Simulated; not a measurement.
# Sb2Cd2Br2S4Se, PBE: a self-consistent calculation at fixed positions

Program: an electronic-structure code (development build), plane waves with its own PAW datasets. The cell is a crystal's, with a point defect. It was generated, and needn't be a real material.

## Input

Lengths are in Å, energies in eV and positions fractional. Keys for the starting density, mixing and convergence are left out.

```yaml
crystal:
  lattice:
    - [-0.043875, 4.132093, -0.05206]
    - [6.670594, -2.138249, 0.028164]
    - [0.189162, 0.125832, -10.166738]
  atoms:
    - { symbol: Sb, position: [0.241838, 0.573349, 0.321114] }
    - { symbol: Sb, position: [0.821644, 0.437833, 0.68117] }
    - { symbol: Cd, position: [0.038447, 0.015556, 0.999734] }
    - { symbol: Cd, position: [0.023705, 0.00679, 0.535346] }
    - { symbol: Br, position: [0.362468, 0.72181, 0.926835] }
    - { symbol: Br, position: [0.646612, 0.298056, 0.073149] }
    - { symbol: S, position: [0.381988, 0.726763, 0.537791] }
    - { symbol: S, position: [0.62315, 0.294383, 0.422932] }
    - { symbol: S, position: [0.858348, 0.803016, 0.232555] }
    - { symbol: S, position: [0.040568, 0.157676, 0.752125] }
    - { symbol: Se, position: [0.765572, 0.614438, 0.087903] }
kpoints:
  mp_grid: { grid: [5, 3, 2], shift: [0.5, 0.5, 0.5] }
magnetization:
  spin_polarized: false
scf:
  occupations: { method: fermi_dirac }
  lower_state_search: "off"
hamiltonian:
  pseudopotentials: { kind: paw }
  xc: pbe
basis:
  ecutwfc: 420
```

## Result

- Free energy: -44118.7023 eV per cell, -4010.7911 eV per atom (its zero depends on the PAW datasets)
- Energy extrapolated to zero smearing: -44118.6201 eV per cell
- Valence electrons: 124
- k-points at the start of the run: 15
- Spin: not polarised

Electrons near each atom are the smooth valence density's integral over a sphere (radii in Å: Sb 1.40, Cd 1.40, Br 1.40, S 1.32, Se 1.40). The spheres may overlap, only waves up to 11 Å⁻¹ are summed, and the values aren't ionic charges.

| Atom | Electrons |
|---|---|
| Sb 1 | 12.96 |
| Sb 2 | 12.80 |
| Cd 3 | 18.65 |
| Cd 4 | 18.62 |
| Br 5 | 6.11 |
| Br 6 | 6.35 |
| S 7 | 5.26 |
| S 8 | 5.12 |
| S 9 | 5.71 |
| S 10 | 5.29 |
| Se 11 | 15.87 |

Long-wave Fourier components of the smooth valence density, as its integral over the cell times exp(-iG·r), in electrons:

| h k l | d, Å | Re | Im |
|---|---|---|---|
| 0 0 1 | 10.164 | 3.43 | -4.92 |
| 0 1 0 | 6.646 | 1.03 | 8.77 |
| 0 1 1 | 5.611 | 15.5 | 17.5 |
| 0 1 -1 | 5.516 | -14.0 | -4.19 |
| 0 0 2 | 5.082 | 27.2 | -18.3 |
| 0 1 2 | 4.074 | 31.8 | 3.81 |
| 0 1 -2 | 4.001 | 32.9 | 0.88 |
| 1 -1 0 | 3.969 | 22.4 | -10.9 |
| 1 0 0 | 3.920 | 32.0 | 7.36 |
| 1 -1 1 | 3.721 | 12.2 | -13.4 |
| 1 0 1 | 3.694 | -3.08 | 17.8 |
| 1 -1 -1 | 3.674 | 10.1 | -7.06 |
| 1 0 -1 | 3.622 | 2.53 | 1.96 |
| 0 0 3 | 3.388 | 18.1 | -4.22 |

This state isn't known to be the ground state.
